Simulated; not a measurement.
# GaMn3C, PBE with spin-orbit coupling: a self-consistent calculation at fixed positions

Program: an electronic-structure code (development build), plane waves with its own PAW datasets. The cell is strained, with displaced atoms. It was generated, and needn't be a real material.

## Input

Lengths are in Å, energies in eV and positions fractional. Keys for the starting density, mixing and convergence are left out.

```yaml
crystal:
  lattice:
    - [3.832135, -0.033317, 0.011876]
    - [-0.033317, 3.794645, -0.066925]
    - [0.011876, -0.066925, 3.759741]
  atoms:
    - { symbol: Ga, position: [0.995206, 0.010826, 0.013809] }
    - { symbol: Mn, position: [0.001869, 0.466363, 0.526098] }
    - { symbol: Mn, position: [0.482869, 0.993176, 0.499824] }
    - { symbol: Mn, position: [0.490216, 0.49167, 0.981825] }
    - { symbol: C, position: [0.482659, 0.504775, 0.503581] }
kpoints:
  mp_grid: { grid: [5, 5, 5], shift: [0.5, 0.0, 0.5] }
magnetization:
  noncollinear: true
  spin_orbit: true
scf:
  occupations: { method: methfessel_paxton, width: 0.1698 }
hamiltonian:
  pseudopotentials: { kind: paw_fr }
  xc: pbe
basis:
  ecutwfc: 420
```

## Result

- Free energy: -15730.8720 eV per cell, -3146.1744 eV per atom (its zero depends on the PAW datasets)
- Energy extrapolated to zero smearing: -15730.8708 eV per cell
- Valence electrons: 62
- k-points at the start of the run: 63
- Spin: spinor wavefunctions, with every site's spin moment under 0.01 μB

Electrons near each atom are the smooth valence density's integral over a sphere (radii in Å: Ga 1.40, Mn 1.40, C 1.06). The spheres may overlap, only waves up to 11 Å⁻¹ are summed, and the values aren't ionic charges.

| Atom | Electrons |
|---|---|
| Ga 1 | 12.32 |
| Mn 2 | 15.31 |
| Mn 3 | 15.35 |
| Mn 4 | 15.43 |
| C 5 | 4.47 |

Long-wave Fourier components of the smooth valence density, as its integral over the cell times exp(-iG·r), in electrons:

| h k l | d, Å | Re | Im |
|---|---|---|---|
| 1 0 0 | 3.832 | -4.41 | -2.17 |
| 0 1 0 | 3.792 | -4.24 | -3.21 |
| 0 0 1 | 3.758 | -4.42 | 2.46 |
| 1 -1 0 | 2.719 | 1.14 | 2.80 |
| 0 1 -1 | 2.718 | 0.27 | 3.96 |
| 1 0 1 | 2.691 | 1.15 | 0.76 |
| 1 0 -1 | 2.675 | 0.91 | 1.38 |
| 1 1 0 | 2.672 | 1.14 | -2.43 |
| 0 1 1 | 2.623 | 0.94 | -2.99 |
| 1 -1 1 | 2.234 | 30.1 | -1.67 |
| 1 1 -1 | 2.200 | 29.8 | 4.32 |
| 1 -1 -1 | 2.173 | 29.9 | 0.27 |
| 1 1 1 | 2.157 | 29.5 | 2.32 |
| 2 0 0 | 1.916 | 28.9 | 2.87 |

A later search on this cell and these settings reached a state 91 meV per atom lower, so the state above isn't the ground state.
